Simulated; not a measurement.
# Si2Au2Yb, r2SCAN: a self-consistent calculation at fixed positions

Program: an electronic-structure code (development build), plane waves with its own PAW datasets. The cell is a crystal's, with a point defect. It was generated, and needn't be a real material.

## Input

Lengths are in Å, energies in eV and positions fractional. Keys for the starting density, mixing and convergence are left out.

```yaml
crystal:
  lattice:
    - [-0.007492, 4.254165, 0.052795]
    - [4.393343, -0.007492, -0.069945]
    - [2.274911, 2.061453, -4.920068]
  atoms:
    - { symbol: Si, position: [0.728128, 0.250592, 0.496504] }
    - { symbol: Au, position: [0.244127, 0.737528, 0.499164] }
    - { symbol: Yb, position: [0.988398, 0.00876, 0.001005] }
    - { symbol: Si, position: [0.358068, 0.365362, 0.259529] }
    - { symbol: Au, position: [0.652109, 0.636395, 0.747957] }
kpoints:
  mp_grid: { grid: [5, 5, 4], shift: [0.5, 0.0, 0.5] }
magnetization:
  spin_polarized: false
scf:
  occupations: { method: fermi_dirac }
  lower_state_search: standard
hamiltonian:
  pseudopotentials: { kind: paw }
  xc: r2scan
basis:
  ecutwfc: 500
```

## Result

- Free energy: -41412.0054 eV per cell, -8282.4011 eV per atom (its zero depends on the PAW datasets)
- Energy extrapolated to zero smearing: -41411.9364 eV per cell
- Valence electrons: 70
- k-points at the start of the run: 50
- Spin: not polarised

Electrons near each atom are the smooth valence density's integral over a sphere (radii in Å: Si 1.40, Au 1.40, Yb 1.40). The spheres may overlap, only waves up to 11 Å⁻¹ are summed, and the values aren't ionic charges.

| Atom | Electrons |
|---|---|
| Si 1 | 3.52 |
| Au 2 | 18.31 |
| Yb 3 | 21.98 |
| Si 4 | 3.62 |
| Au 5 | 18.33 |

Long-wave Fourier components of the smooth valence density, as the integral over the cell of the density times exp(-iG·r), in electrons:

| h k l | d, Å | Re | Im |
|---|---|---|---|
| 0 0 1 | 4.908 | 1.82 | 12.9 |
| 0 1 1 | 4.058 | 7.92 | -21.7 |
| 0 1 0 | 3.961 | 7.06 | 20.6 |
| 1 0 0 | 3.939 | 9.60 | -0.83 |
| 1 0 1 | 3.868 | 5.55 | 6.49 |
| 1 -1 0 | 3.059 | 16.3 | 1.32 |
| 1 1 1 | 3.051 | 16.3 | -4.02 |
| 0 1 2 | 2.666 | 21.9 | 1.41 |
| 1 -1 -1 | 2.645 | 24.8 | -8.00 |
| 1 0 -1 | 2.625 | 23.8 | 16.2 |
| 1 1 2 | 2.597 | 27.8 | 10.8 |
| 1 1 0 | 2.586 | 23.0 | -7.68 |
| 0 1 -1 | 2.584 | 23.8 | -4.04 |
| 1 0 2 | 2.563 | 21.5 | -16.1 |

This state isn't known to be the ground state.
